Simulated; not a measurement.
# As2Li2O6, LDA: a self-consistent calculation at fixed positions

Program: an electronic-structure code (development build), plane waves with its own PAW datasets. The cell is a known structure type with other elements put in, at an estimated volume, with no exact symmetry. It was generated, and needn't be a real material. It carries a charge of -2 e.

## Input

Lengths are in Å, energies in eV and positions fractional. Keys for the starting density, mixing and convergence are left out.

```yaml
crystal:
  lattice:
    - [2.3809085, 4.1089242, -0.0176356]
    - [-2.35756911, 4.09544903, -0.00980159]
    - [-0.01549731, -2.75039747, 4.67653788]
  atoms:
    - { symbol: As, position: [0.323872, 0.341542, 0.004771] }
    - { symbol: As, position: [0.674592, 0.650665, 0.983327] }
    - { symbol: Li, position: [0.122029, 0.13149, 0.407895] }
    - { symbol: Li, position: [0.878387, 0.852733, 0.573127] }
    - { symbol: O, position: [0.277836, 0.561666, 0.788853] }
    - { symbol: O, position: [0.920677, 0.296777, 0.766711] }
    - { symbol: O, position: [0.530858, 0.947908, 0.766009] }
    - { symbol: O, position: [0.721172, 0.420432, 0.217216] }
    - { symbol: O, position: [0.080519, 0.69319, 0.210737] }
    - { symbol: O, position: [0.444644, 0.070366, 0.210117] }
kpoints:
  mp_grid: { grid: [5, 5, 4], shift: [0.5, 0.0, 0.0] }
magnetization:
  spin_polarized: false
scf:
  occupations: { method: fermi_dirac }
  lower_state_search: "off"
hamiltonian:
  pseudopotentials: { kind: paw }
  xc: lda
total_charge: -2
basis:
  ecutwfc: 420
```

## Result

- Free energy: -13258.5409 eV per cell, -1325.8541 eV per atom (its zero depends on the PAW datasets)
- Energy extrapolated to zero smearing: -13258.5112 eV per cell
- Valence electrons: 74
- k-points at the start of the run: 51
- Spin: not polarised

Electrons near each atom are the smooth valence density's integral over a sphere (radii in Å: As 1.40, Li 1.40, O 0.95). The spheres may overlap, only waves up to 11 Å⁻¹ are summed, and the values aren't ionic charges.

| Atom | Electrons |
|---|---|
| As 1 | 17.27 |
| As 2 | 16.60 |
| Li 3 | 3.87 |
| Li 4 | 3.62 |
| O 5 | 5.94 |
| O 6 | 5.96 |
| O 7 | 5.88 |
| O 8 | 5.88 |
| O 9 | 5.99 |
| O 10 | 5.91 |

Long-wave Fourier components of the smooth valence density, as the integral over the cell of the density times exp(-iG·r), in electrons:

| h k l | d, Å | Re | Im |
|---|---|---|---|
| 0 0 1 | 4.667 | 26.5 | 0.91 |
| 1 1 -1 | 3.944 | -13.0 | 1.32 |
| 1 0 0 | 3.940 | -9.96 | -0.75 |
| 0 1 0 | 3.928 | -13.1 | -1.27 |
| 1 0 -1 | 3.556 | -12.4 | -0.19 |
| 0 1 -1 | 3.534 | -14.0 | 0.15 |
| 1 1 0 | 3.529 | -13.0 | -0.28 |
| 1 1 -2 | 2.672 | -12.3 | -0.08 |
| 0 1 1 | 2.660 | -14.2 | -0.35 |
| 1 0 1 | 2.658 | -11.3 | -1.29 |
| 2 1 -1 | 2.374 | 11.1 | -0.18 |
| 1 -1 0 | 2.369 | 6.52 | -0.99 |
| 1 2 -1 | 2.363 | 10.2 | 0.24 |
| 0 0 2 | 2.334 | -2.26 | -0.33 |

This state isn't known to be the ground state.
